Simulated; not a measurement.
# Sn4As4, PBE: a self-consistent calculation at fixed positions

Program: an electronic-structure code (development build), plane waves with its own PAW datasets. The cell is a crystal's, with a point defect. It was generated, and needn't be a real material.

## Input

Lengths are in Å, energies in eV and positions fractional. Keys for the starting density, mixing and convergence are left out.

```yaml
crystal:
  lattice:
    - [-5.891702, 2.945782, 2.926117]
    - [2.906406, -2.869938, 5.697501]
    - [3.000182, 3.0242, 0.030243]
  atoms:
    - { symbol: Sn, position: [0.989834, 0.95641, 0.037256] }
    - { symbol: Sn, position: [0.009124, 0.472745, 0.570464] }
    - { symbol: Sn, position: [0.524764, 0.725845, 0.247874] }
    - { symbol: As, position: [0.487809, 0.257921, 0.701526] }
    - { symbol: As, position: [0.114835, 0.185639, 0.499969] }
    - { symbol: Sn, position: [0.115422, 0.665934, 0.050512] }
    - { symbol: As, position: [0.638641, 0.957216, 0.929914] }
    - { symbol: As, position: [0.604333, 0.466424, 0.243762] }
kpoints:
  mp_grid: { grid: [3, 3, 5], shift: [0.0, 0.5, 0.5] }
magnetization:
  spin_polarized: false
scf:
  occupations: { method: cold, width: 0.0155 }
  lower_state_search: "off"
hamiltonian:
  pseudopotentials: { kind: paw }
  xc: pbe
basis:
  ecutwfc: 420
```

## Result

- Free energy: -43511.3114 eV per cell, -5438.9139 eV per atom (its zero depends on the PAW datasets)
- Energy extrapolated to zero smearing: -43511.3114 eV per cell
- Valence electrons: 116
- k-points at the start of the run: 23
- Spin: not polarised

Electrons near each atom are the smooth valence density's integral over a sphere (radii in Å: Sn 1.40, As 1.40). The spheres may overlap, only waves up to 11 Å⁻¹ are summed, and the values aren't ionic charges.

| Atom | Electrons |
|---|---|
| Sn 1 | 12.63 |
| Sn 2 | 12.66 |
| Sn 3 | 13.01 |
| As 4 | 13.93 |
| As 5 | 14.35 |
| Sn 6 | 12.81 |
| As 7 | 14.34 |
| As 8 | 14.68 |

Long-wave Fourier components of the smooth valence density, as its integral over the cell times exp(-iG·r), in electrons:

| h k l | d, Å | Re | Im |
|---|---|---|---|
| 0 1 0 | 6.894 | -3.84 | -1.38 |
| 1 0 0 | 6.799 | -1.46 | 2.60 |
| 1 -1 0 | 5.351 | 8.94 | 2.19 |
| 1 1 0 | 4.453 | -1.71 | 4.36 |
| 0 0 1 | 4.082 | 6.27 | -6.88 |
| 1 0 -1 | 4.048 | -8.91 | 6.81 |
| 1 -1 -1 | 3.591 | -10.0 | 14.7 |
| 0 1 -1 | 3.584 | -2.35 | 16.0 |
| 0 2 0 | 3.447 | 4.18 | 0.29 |
| 0 1 1 | 3.445 | 36.6 | 38.9 |
| 2 0 0 | 3.399 | 40.5 | -42.0 |
| 1 1 -1 | 3.398 | 36.4 | 44.7 |
| 1 -2 0 | 3.328 | 29.0 | 29.9 |
| 2 -1 0 | 3.296 | -8.76 | 5.31 |

This state isn't known to be the ground state.
